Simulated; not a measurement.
# Mg2Pd4Te4, PBE with spin-orbit coupling: a self-consistent calculation at fixed positions

Program: an electronic-structure code (development build), plane waves with its own PAW datasets. The cell is a known structure type with other elements put in, at an estimated volume. It was generated, and needn't be a real material.

## Input

Lengths are in Å, energies in eV and positions fractional. Keys for the starting density, mixing and convergence are left out.

```yaml
crystal:
  lattice:
    - [7.869423, 0.0, 0.0]
    - [0.0, 7.869423, 0.0]
    - [0.0, 0.0, 3.927178]
  atoms:
    - { symbol: Mg, position: [0.0, 0.0, 0.0] }
    - { symbol: Mg, position: [0.5, 0.5, 0.0] }
    - { symbol: Pd, position: [0.36806, 0.86806, 0.0] }
    - { symbol: Pd, position: [0.13194, 0.36806, 0.0] }
    - { symbol: Pd, position: [0.63194, 0.13194, 0.0] }
    - { symbol: Pd, position: [0.86806, 0.63194, 0.0] }
    - { symbol: Te, position: [0.16867, 0.66867, 0.5] }
    - { symbol: Te, position: [0.33133, 0.16867, 0.5] }
    - { symbol: Te, position: [0.83133, 0.33133, 0.5] }
    - { symbol: Te, position: [0.66867, 0.83133, 0.5] }
kpoints:
  mp_grid: { grid: [3, 3, 5], shift: [0.5, 0.5, 0.0] }
magnetization:
  noncollinear: true
  spin_orbit: true
scf:
  occupations: { method: cold, width: 0.0221 }
hamiltonian:
  pseudopotentials: { kind: paw_fr }
  xc: pbe
basis:
  ecutwfc: 420
```

## Result

- Free energy: -59680.2789 eV per cell, -5968.0279 eV per atom (its zero depends on the PAW datasets)
- Energy extrapolated to zero smearing: -59680.2781 eV per cell
- Valence electrons: 156
- k-points at the start of the run: 9
- Spin: spinor wavefunctions, with every site's spin moment under 0.01 μB

Electrons near each atom are the smooth valence density's integral over a sphere (radii in Å: Mg 1.40, Pd 1.40, Te 1.40). The spheres may overlap, only waves up to 11 Å⁻¹ are summed, and the values aren't ionic charges.

| Atom | Electrons |
|---|---|
| Mg 1 | 8.62 |
| Mg 2 | 8.62 |
| Pd 3 | 17.08 |
| Pd 4 | 17.08 |
| Pd 5 | 17.08 |
| Pd 6 | 17.08 |
| Te 7 | 13.94 |
| Te 8 | 13.94 |
| Te 9 | 13.94 |
| Te 10 | 13.94 |

Long-wave Fourier components of the smooth valence density, as its integral over the cell times exp(-iG·r), in electrons:

| h k l | d, Å | Re | Im |
|---|---|---|---|
| 1 1 0 | 5.564 | -24.2 | 0.00 |
| 1 -1 0 | 5.564 | -24.2 | 0.00 |
| 0 2 0 | 3.935 | -13.2 | 0.00 |
| 2 0 0 | 3.935 | -13.2 | 0.00 |
| 0 0 1 | 3.927 | 25.4 | 0.00 |
| 1 2 0 | 3.519 | 6.74 | 0.00 |
| 1 -2 0 | 3.519 | -6.74 | 0.00 |
| 2 1 0 | 3.519 | -6.74 | 0.00 |
| 2 -1 0 | 3.519 | 6.74 | 0.00 |
| 1 1 1 | 3.209 | 1.55 | 0.00 |
| 1 1 -1 | 3.209 | 1.55 | 0.00 |
| 1 -1 1 | 3.209 | 1.55 | 0.00 |
| 1 -1 -1 | 3.209 | 1.55 | 0.00 |
| 2 2 0 | 2.782 | 23.0 | 0.00 |

This state isn't known to be the ground state.
